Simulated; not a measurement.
# NiSb, r2SCAN +U: a self-consistent calculation at fixed positions

Program: an electronic-structure code (development build), plane waves with its own PAW datasets. The system is an isolated atom, molecule or cluster in a periodic box.

## Input

Lengths are in Å, energies in eV and positions fractional. Keys for the starting density, mixing and convergence are left out.

```yaml
crystal:
  lattice:
    - [11.522088, 0.0, 0.0]
    - [0.0, 10.118845, 0.0]
    - [0.0, 0.0, 12.185166]
  atoms:
    - { symbol: Ni, position: [0.221877, 0.418349, 0.959141] }
    - { symbol: Sb, position: [0.263756, 0.391903, 0.204126] }
kpoints:
  mp_grid: { grid: [1, 1, 1], shift: [0.0, 0.0, 0.0] }
magnetization:
  spin_polarized: false
scf:
  occupations: { method: fermi_dirac }
  lower_state_search: "off"
hamiltonian:
  pseudopotentials: { kind: paw }
  xc: r2scan
  hubbard:
    projectors: all-electron-ortho-atomic
    sites: [{ species: Ni, l: d, u_eff: 4.37 }]
basis:
  ecutwfc: 500
```

## Result

- Free energy: -12335.4801 eV per cell, -6167.7401 eV per atom (its zero depends on the PAW datasets)
- Energy extrapolated to zero smearing: -12335.3630 eV per cell
- Valence electrons: 33
- k-points at the start of the run: 1
- Spin: not polarised

Electrons near each atom are the smooth valence density's integral over a sphere (radii in Å: Ni 1.38, Sb 1.40). The spheres may overlap, only waves up to 11 Å⁻¹ are summed, and the values aren't ionic charges.

| Atom | Electrons |
|---|---|
| Ni 1 | 16.89 |
| Sb 2 | 12.79 |

Eigenvalues of the Hubbard occupation matrices (for one spin):

- Ni 1 3d: 0.57 0.97 0.98 0.99 0.99

Long-wave Fourier components of the smooth valence density, as its integral over the cell times exp(-iG·r), in electrons:

| h k l | d, Å | Re | Im |
|---|---|---|---|
| 0 0 1 | 12.185 | 21.2 | -9.48 |
| 1 0 0 | 11.522 | 1.82 | -31.6 |
| 0 1 0 | 10.119 | -26.2 | -17.5 |
| 1 0 1 | 8.372 | -6.40 | -18.5 |
| 1 0 -1 | 8.372 | 11.6 | -22.2 |
| 0 1 1 | 7.785 | -23.6 | -4.12 |
| 0 1 -1 | 7.785 | -11.4 | -17.1 |
| 1 1 0 | 7.603 | -18.4 | 24.4 |
| 1 -1 0 | 7.603 | 15.1 | 25.9 |
| 1 1 1 | 6.450 | -5.23 | 20.0 |
| 1 1 -1 | 6.450 | -19.6 | 11.2 |
| 1 -1 1 | 6.450 | 13.1 | 10.7 |
| 1 -1 -1 | 6.450 | 2.86 | 25.3 |
| 0 0 2 | 6.093 | 3.96 | 0.96 |

This state isn't known to be the ground state.
